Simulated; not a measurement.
# Ru2Sb2, PBE: a self-consistent calculation at fixed positions

Program: an electronic-structure code (development build), plane waves with its own PAW datasets. The cell is a known structure type with other elements put in, at an estimated volume. It was generated, and needn't be a real material.

## Input

Lengths are in Å, energies in eV and positions fractional. Keys for the starting density, mixing and convergence are left out.

```yaml
crystal:
  lattice:
    - [4.003545, 0.0, 0.0]
    - [-2.001773, 3.467174, 0.0]
    - [0.0, 0.0, 5.218471]
  atoms:
    - { symbol: Ru, position: [0.0, 0.0, 0.0] }
    - { symbol: Ru, position: [0.0, 0.0, 0.5] }
    - { symbol: Sb, position: [0.3333, 0.6667, 0.25] }
    - { symbol: Sb, position: [0.6666, 0.3333, 0.75] }
kpoints:
  mp_grid: { grid: [5, 5, 4], shift: [0.0, 0.0, 0.5] }
magnetization:
  spin_polarized: false
scf:
  occupations: { method: fermi_dirac }
  lower_state_search: "off"
hamiltonian:
  pseudopotentials: { kind: paw }
  xc: pbe
basis:
  ecutwfc: 420
```

## Result

- Free energy: -24726.1636 eV per cell, -6181.5409 eV per atom (its zero depends on the PAW datasets)
- Energy extrapolated to zero smearing: -24726.1118 eV per cell
- Valence electrons: 62
- k-points at the start of the run: 18
- Spin: not polarised

Electrons near each atom are the smooth valence density's integral over a sphere (radii in Å: Ru 1.40, Sb 1.40). The spheres may overlap, only waves up to 11 Å⁻¹ are summed, and the values aren't ionic charges.

| Atom | Electrons |
|---|---|
| Ru 1 | 15.52 |
| Ru 2 | 15.52 |
| Sb 3 | 13.36 |
| Sb 4 | 13.36 |

Long-wave Fourier components of the smooth valence density, as the integral over the cell of the density times exp(-iG·r), in electrons:

| h k l | d, Å | Re | Im |
|---|---|---|---|
| 0 1 0 | 3.467 | 11.9 | 0.00 |
| 1 0 0 | 3.467 | 11.9 | 0.00 |
| 1 -1 0 | 3.467 | 11.9 | 0.00 |
| 0 1 1 | 2.888 | 14.8 | 0.00 |
| 0 1 -1 | 2.888 | -14.8 | 0.00 |
| 1 0 1 | 2.888 | -14.8 | 0.00 |
| 1 0 -1 | 2.888 | 14.8 | 0.00 |
| 1 -1 1 | 2.888 | 14.8 | 0.00 |
| 1 -1 -1 | 2.888 | -14.8 | 0.00 |
| 0 0 2 | 2.609 | 1.15 | 0.00 |
| 0 1 2 | 2.085 | 18.5 | 0.00 |
| 0 1 -2 | 2.085 | 18.5 | 0.00 |
| 1 0 2 | 2.085 | 18.5 | 0.00 |
| 1 0 -2 | 2.085 | 18.5 | 0.00 |

This state isn't known to be the ground state.
